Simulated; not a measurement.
# Hg4Cu2Hf2, PBE: a self-consistent calculation at fixed positions

Program: an electronic-structure code (development build), plane waves with its own PAW datasets. The cell is strained, with displaced atoms. It was generated, and needn't be a real material.

## Input

Lengths are in Å, energies in eV and positions fractional. Keys for the starting density, mixing and convergence are left out.

```yaml
crystal:
  lattice:
    - [-3.650237, 7.062744, 3.275354]
    - [3.697629, -0.120702, 3.564151]
    - [3.545722, 3.463512, 0.031205]
  atoms:
    - { symbol: Hg, position: [0.998357, 0.967536, 0.048293] }
    - { symbol: Hg, position: [0.523844, 0.5086, 0.965667] }
    - { symbol: Hg, position: [0.361705, 0.06269, 0.779711] }
    - { symbol: Hg, position: [0.89397, 0.636131, 0.730984] }
    - { symbol: Cu, position: [0.238573, 0.743059, 0.49412] }
    - { symbol: Cu, position: [0.728617, 0.257783, 0.536854] }
    - { symbol: Hf, position: [0.126547, 0.371474, 0.244462] }
    - { symbol: Hf, position: [0.616372, 0.863568, 0.260645] }
kpoints:
  mp_grid: { grid: [3, 4, 5], shift: [0.0, 0.0, 0.0] }
magnetization:
  spin_polarized: false
scf:
  occupations: { method: fermi_dirac }
  lower_state_search: "off"
hamiltonian:
  pseudopotentials: { kind: paw }
  xc: pbe
basis:
  ecutwfc: 420
```

## Result

- Free energy: -99944.6192 eV per cell, -12493.0774 eV per atom (its zero depends on the PAW datasets)
- Energy extrapolated to zero smearing: -99944.5513 eV per cell
- Valence electrons: 170
- k-points at the start of the run: 31
- Spin: not polarised

Electrons near each atom are the smooth valence density's integral over a sphere (radii in Å: Hg 1.40, Cu 1.40, Hf 1.40). The spheres may overlap, only waves up to 11 Å⁻¹ are summed, and the values aren't ionic charges.

| Atom | Electrons |
|---|---|
| Hg 1 | 18.68 |
| Hg 2 | 18.63 |
| Hg 3 | 18.52 |
| Hg 4 | 18.56 |
| Cu 5 | 18.30 |
| Cu 6 | 18.22 |
| Hf 7 | 23.62 |
| Hf 8 | 23.66 |

Long-wave Fourier components of the smooth valence density, as its integral over the cell times exp(-iG·r), in electrons:

| h k l | d, Å | Re | Im |
|---|---|---|---|
| 1 0 0 | 8.036 | 0.60 | -0.98 |
| 0 1 1 | 4.328 | 3.38 | -3.99 |
| 0 1 0 | 4.313 | 1.59 | 10.6 |
| 1 -1 0 | 4.244 | -6.34 | 3.00 |
| 1 0 1 | 4.232 | -4.62 | -7.15 |
| 1 1 1 | 4.056 | -0.66 | 9.38 |
| 2 0 0 | 4.018 | 0.81 | -21.3 |
| 0 0 1 | 4.011 | -2.35 | -8.46 |
| 1 -1 -1 | 3.605 | -8.77 | 7.83 |
| 2 0 1 | 3.525 | -7.56 | -0.89 |
| 1 1 0 | 3.472 | -5.49 | -3.10 |
| 2 -1 0 | 3.366 | 5.06 | 0.95 |
| 2 1 1 | 3.175 | -7.04 | -6.09 |
| 1 0 -1 | 3.171 | 2.68 | 2.94 |

This state isn't known to be the ground state.
